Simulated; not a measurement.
# BHf2Se4Cd, PBE: a self-consistent calculation at fixed positions

Program: an electronic-structure code (development build), plane waves with its own PAW datasets. The cell is a known structure type with other elements put in, at an estimated volume. It was generated, and needn't be a real material.

## Input

Lengths are in Å, energies in eV and positions fractional. Keys for the starting density, mixing and convergence are left out.

```yaml
crystal:
  lattice:
    - [0.0, 5.79631, 0.0]
    - [5.79631, 0.0, 0.0]
    - [2.898155, 2.898155, -5.572906]
  atoms:
    - { symbol: B, position: [0.5, 0.5, 0.0] }
    - { symbol: Hf, position: [0.25, 0.75, 0.5] }
    - { symbol: Hf, position: [0.75, 0.25, 0.5] }
    - { symbol: Se, position: [0.4042, 0.4042, 0.7326] }
    - { symbol: Se, position: [0.5958, 0.1368, 0.2674] }
    - { symbol: Se, position: [0.8632, 0.8632, 0.7326] }
    - { symbol: Se, position: [0.1368, 0.5958, 0.2674] }
    - { symbol: Cd, position: [0.0, 0.0, 0.0] }
kpoints:
  mp_grid: { grid: [4, 4, 3], shift: [0.5, 0.5, 0.5] }
magnetization:
  spin_polarized: false
scf:
  occupations: { method: methfessel_paxton, width: 0.0269 }
  lower_state_search: "off"
hamiltonian:
  pseudopotentials: { kind: paw }
  xc: pbe
basis:
  ecutwfc: 420
```

## Result

- Free energy: -61728.4901 eV per cell, -7716.0613 eV per atom (its zero depends on the PAW datasets)
- Energy extrapolated to zero smearing: -61728.4899 eV per cell
- Valence electrons: 139
- k-points at the start of the run: 16
- Spin: not polarised

Electrons near each atom are the smooth valence density's integral over a sphere (radii in Å: B 1.15, Hf 1.40, Se 1.40, Cd 1.40). The spheres may overlap, only waves up to 11 Å⁻¹ are summed, and the values aren't ionic charges.

| Atom | Electrons |
|---|---|
| B 1 | 2.29 |
| Hf 2 | 24.34 |
| Hf 3 | 24.34 |
| Se 4 | 15.33 |
| Se 5 | 15.33 |
| Se 6 | 15.33 |
| Se 7 | 15.33 |
| Cd 8 | 18.77 |

Long-wave Fourier components of the smooth valence density, as its integral over the cell times exp(-iG·r), in electrons:

| h k l | d, Å | Re | Im |
|---|---|---|---|
| 0 0 1 | 5.573 | -31.7 | -0.02 |
| 0 1 0 | 5.143 | 10.2 | 0.00 |
| 0 1 1 | 5.143 | 10.2 | 0.00 |
| 1 0 0 | 5.143 | 10.2 | 0.00 |
| 1 0 1 | 5.143 | 10.2 | 0.00 |
| 1 1 1 | 4.099 | -22.4 | 0.00 |
| 1 -1 0 | 4.099 | -22.3 | 0.00 |
| 1 1 0 | 3.302 | 52.5 | 45.1 |
| 1 1 2 | 3.302 | 52.5 | -45.1 |
| 1 -1 1 | 3.302 | 52.5 | 45.1 |
| 1 -1 -1 | 3.302 | 52.5 | -45.1 |
| 0 1 2 | 3.128 | 17.1 | 0.00 |
| 0 1 -1 | 3.128 | 17.1 | 0.00 |
| 1 0 2 | 3.128 | 17.1 | 0.00 |

This state isn't known to be the ground state.
